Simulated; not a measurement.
# MoO6CoSr2, PBE +U: a self-consistent calculation at fixed positions

Program: an electronic-structure code (development build), plane waves with its own PAW datasets. The cell is strained, with displaced atoms. It was generated, and needn't be a real material.

## Input

Lengths are in Å, energies in eV and positions fractional. Keys for the starting density, mixing and convergence are left out.

```yaml
crystal:
  lattice:
    - [0.045938, 4.013679, 4.142905]
    - [3.993881, 0.131151, 4.057692]
    - [4.084953, 4.019539, 0.040078]
  atoms:
    - { symbol: Mo, position: [0.987982, 0.993638, 0.00926], spin: 2.0 }
    - { symbol: O, position: [0.743349, 0.255835, 0.246547], spin: 0.0 }
    - { symbol: O, position: [0.261609, 0.74507, 0.243339], spin: 0.0 }
    - { symbol: O, position: [0.255672, 0.744225, 0.745242], spin: 0.0 }
    - { symbol: O, position: [0.754002, 0.251758, 0.744707], spin: 0.0 }
    - { symbol: O, position: [0.253006, 0.248178, 0.754728], spin: 0.0 }
    - { symbol: O, position: [0.751547, 0.745593, 0.261108], spin: 0.0 }
    - { symbol: Co, position: [0.49531, 0.505852, 0.500356], spin: 3.0 }
    - { symbol: Sr, position: [0.248619, 0.24615, 0.263391], spin: 0.0 }
    - { symbol: Sr, position: [0.74727, 0.750368, 0.74984], spin: 0.0 }
kpoints:
  mp_grid: { grid: [4, 4, 4], shift: [0.5, 0.0, 0.0] }
magnetization:
  spin_polarized: true
scf:
  occupations: { method: fermi_dirac }
hamiltonian:
  pseudopotentials: { kind: paw }
  xc: pbe
  hubbard:
    projectors: all-electron-ortho-atomic
    sites:
      - { species: Co, l: d, u_eff: 2.12 }
      - { species: Mo, l: d, u_eff: 1.63 }
    double_counting: amf
basis:
  ecutwfc: 420
```

## Result

- Free energy: -20582.5484 eV per cell, -2058.2548 eV per atom (its zero depends on the PAW datasets)
- Energy extrapolated to zero smearing: -20582.5142 eV per cell
- Valence electrons: 87
- k-points at the start of the run: 32
- Spin: collinear
- Total spin moment of the cell: about 0.9 μB

Electrons near each atom are the smooth valence density's integral over a sphere (radii in Å: Mo 1.40, O 0.95, Co 1.39, Sr 1.40). The spheres may overlap, only waves up to 11 Å⁻¹ are summed, and the values aren't ionic charges. The spin moments are the program's own, from other spheres that don't overlap.

| Atom | Electrons | Spin moment, μB |
|---|---|---|
| Mo 1 | 13.00 | 0.09 |
| O 2 | 5.66 | 0.00 |
| O 3 | 5.67 | 0.00 |
| O 4 | 5.66 | 0.00 |
| O 5 | 5.68 | -0.01 |
| O 6 | 5.63 | 0.02 |
| O 7 | 5.67 | 0.02 |
| Co 8 | 17.10 | 0.72 |
| Sr 9 | 8.00 | 0.00 |
| Sr 10 | 7.99 | 0.00 |

Long-wave Fourier components of the smooth valence density, as the integral over the cell of the density times exp(-iG·r), in electrons:

| h k l | d, Å | Re | Im |
|---|---|---|---|
| 1 1 1 | 4.721 | -3.68 | 0.67 |
| 0 0 1 | 4.657 | -5.05 | -0.48 |
| 1 0 0 | 4.646 | -5.05 | 0.28 |
| 0 1 0 | 4.517 | -4.81 | 0.91 |
| 1 1 0 | 4.079 | 21.5 | 0.28 |
| 0 1 1 | 4.014 | 21.5 | -0.43 |
| 1 0 1 | 3.948 | 21.5 | 0.65 |
| 2 1 1 | 2.882 | 19.3 | 2.41 |
| 1 0 -1 | 2.878 | 19.2 | 0.97 |
| 1 1 2 | 2.865 | 19.3 | -2.29 |
| 1 2 1 | 2.844 | 19.1 | 0.11 |
| 0 1 -1 | 2.793 | 18.7 | 0.13 |
| 1 -1 0 | 2.767 | 18.6 | 1.25 |
| 2 1 0 | 2.470 | -5.73 | 0.94 |

This state isn't known to be the ground state.
